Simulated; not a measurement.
# Ca2CuO3, r2SCAN50: a self-consistent calculation at fixed positions

Program: an electronic-structure code (development build), plane waves with its own PAW datasets. The cell is strained, with displaced atoms. It was generated, and needn't be a real material.

## Input

Lengths are in Å, energies in eV and positions fractional. Keys for the starting density, mixing and convergence are left out.

```yaml
crystal:
  lattice:
    - [-0.024071, -0.060593, 3.21578]
    - [0.031792, -3.731257, 0.070261]
    - [5.941803, 1.844442, -1.688219]
  atoms:
    - { symbol: Ca, position: [0.609911, 0.161749, 0.330404] }
    - { symbol: Ca, position: [0.354511, 0.870788, 0.705284] }
    - { symbol: Cu, position: [0.999383, 0.501405, 0.004396] }
    - { symbol: O, position: [0.87316, 0.296204, 0.650789] }
    - { symbol: O, position: [0.171334, 0.619743, 0.350444] }
    - { symbol: O, position: [0.024701, 0.014741, 0.9978] }
kpoints:
  mp_grid: { grid: [4, 4, 2], shift: [0, 0, 0] }
magnetization:
  spin_polarized: false
scf:
  occupations: { method: fermi_dirac, width: 0.0741 }
hamiltonian:
  pseudopotentials: { kind: paw }
  xc: r2scan50
basis:
  ecutwfc: 500
```

## Result

The hybrid ran on the mesh above. Its free energy and density were then corrected to a 6×5×3 mesh, by adding the change that an r2SCAN run showed between the two meshes.

- Free energy: -11977.1046 eV per cell, -1996.1841 eV per atom (its zero depends on the PAW datasets)
- Valence electrons: 57
- k-points at the start of the run: 20
- Spin: not polarised

Electrons near each atom are the smooth valence density's integral over a sphere (radii in Å: Ca 1.40, Cu 1.40, O 0.95). The spheres may overlap, only waves up to 11 Å⁻¹ are summed, and the values aren't ionic charges.

| Atom | Electrons |
|---|---|
| Ca 1 | 8.97 |
| Ca 2 | 8.77 |
| Cu 3 | 19.22 |
| O 4 | 5.80 |
| O 5 | 5.76 |
| O 6 | 5.81 |

Long-wave Fourier components of the smooth valence density, as its integral over the cell times exp(-iG·r), in electrons:

| h k l | d, Å | Re | Im |
|---|---|---|---|
| 0 0 1 | 5.944 | 10.1 | 0.30 |
| 0 1 0 | 3.576 | -7.79 | -2.54 |
| 0 1 -1 | 3.540 | -7.74 | -1.78 |
| 1 0 -1 | 3.115 | 17.7 | -1.78 |
| 1 0 0 | 3.090 | 16.9 | -2.33 |
| 0 0 2 | 2.972 | 8.36 | 1.13 |
| 0 1 1 | 2.740 | -11.1 | 4.54 |
| 0 1 -2 | 2.692 | -11.7 | -0.15 |
| 1 0 -2 | 2.515 | 18.8 | 4.23 |
| 1 1 -1 | 2.481 | -26.2 | -3.42 |
| 1 0 1 | 2.477 | 18.1 | 0.28 |
| 1 -1 0 | 2.390 | -25.0 | 0.68 |
| 1 1 -2 | 2.290 | 1.44 | 0.32 |
| 1 1 0 | 2.290 | -5.18 | -0.47 |

This state isn't known to be the ground state.
